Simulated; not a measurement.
# Na4Ag2Sb2, PBE0: a self-consistent calculation at fixed positions

Program: an electronic-structure code (development build), plane waves with its own PAW datasets. The cell matches entry 7209348 of the Crystallography Open Database, at 0.993 times its volume per atom.

## Input

Lengths are in Å, energies in eV and positions fractional. Keys for the starting density, mixing and convergence are left out.

```yaml
crystal:
  lattice:
    - [4.635465, 3.94254, 0.0]
    - [4.635465, -3.94254, 0.0]
    - [0.0, 0.0, -5.75991]
  atoms:
    - { symbol: Na, position: [0.6752, 0.9706, 0.75] }
    - { symbol: Na, position: [0.3248, 0.0294, 0.25] }
    - { symbol: Na, position: [0.9706, 0.6752, 0.25] }
    - { symbol: Na, position: [0.0294, 0.3248, 0.75] }
    - { symbol: Ag, position: [0.5, 0.5, 0.0] }
    - { symbol: Ag, position: [0.5, 0.5, 0.5] }
    - { symbol: Sb, position: [0.2127, 0.7873, 0.75] }
    - { symbol: Sb, position: [0.7873, 0.2127, 0.25] }
kpoints:
  mp_grid: { grid: [2, 2, 2], shift: [0, 0, 0] }
magnetization:
  spin_polarized: false
scf:
  occupations: { method: fermi_dirac }
hamiltonian:
  pseudopotentials: { kind: paw }
  xc: pbe0
basis:
  ecutwfc: 420
```

## Result

The hybrid ran on the mesh above. Its free energy and density were then corrected to a 3×3×3 mesh, by adding the change that a PBE run showed between the two meshes.

- Free energy: -34112.5703 eV per cell, -4264.0713 eV per atom (its zero depends on the PAW datasets)
- Valence electrons: 104
- k-points at the start of the run: 6
- Spin: not polarised

Electrons near each atom are the smooth valence density's integral over a sphere (radii in Å: Na 1.40, Ag 1.40, Sb 1.40). The spheres may overlap, only waves up to 11 Å⁻¹ are summed, and the values aren't ionic charges.

| Atom | Electrons |
|---|---|
| Na 1 | 8.24 |
| Na 2 | 8.24 |
| Na 3 | 8.24 |
| Na 4 | 8.24 |
| Ag 5 | 18.11 |
| Ag 6 | 18.11 |
| Sb 7 | 13.20 |
| Sb 8 | 13.20 |

Long-wave Fourier components of the smooth valence density, as its integral over the cell times exp(-iG·r), in electrons:

| h k l | d, Å | Re | Im |
|---|---|---|---|
| 0 1 0 | 6.006 | -19.4 | 0.00 |
| 1 0 0 | 6.006 | -19.4 | 0.00 |
| 1 1 0 | 4.636 | 36.7 | 0.00 |
| 0 1 1 | 4.157 | -11.3 | 0.00 |
| 0 1 -1 | 4.157 | 11.3 | 0.00 |
| 1 0 1 | 4.157 | 11.3 | 0.00 |
| 1 0 -1 | 4.157 | -11.3 | 0.00 |
| 1 -1 0 | 3.942 | 1.93 | 0.00 |
| 1 -1 1 | 3.253 | -17.7 | 0.00 |
| 1 -1 -1 | 3.253 | 17.7 | 0.00 |
| 0 2 0 | 3.003 | 14.1 | 0.00 |
| 2 0 0 | 3.003 | 14.1 | 0.00 |
| 0 0 2 | 2.880 | -18.7 | 0.00 |
| 1 2 0 | 2.877 | -36.0 | 0.00 |

This state isn't known to be the ground state.
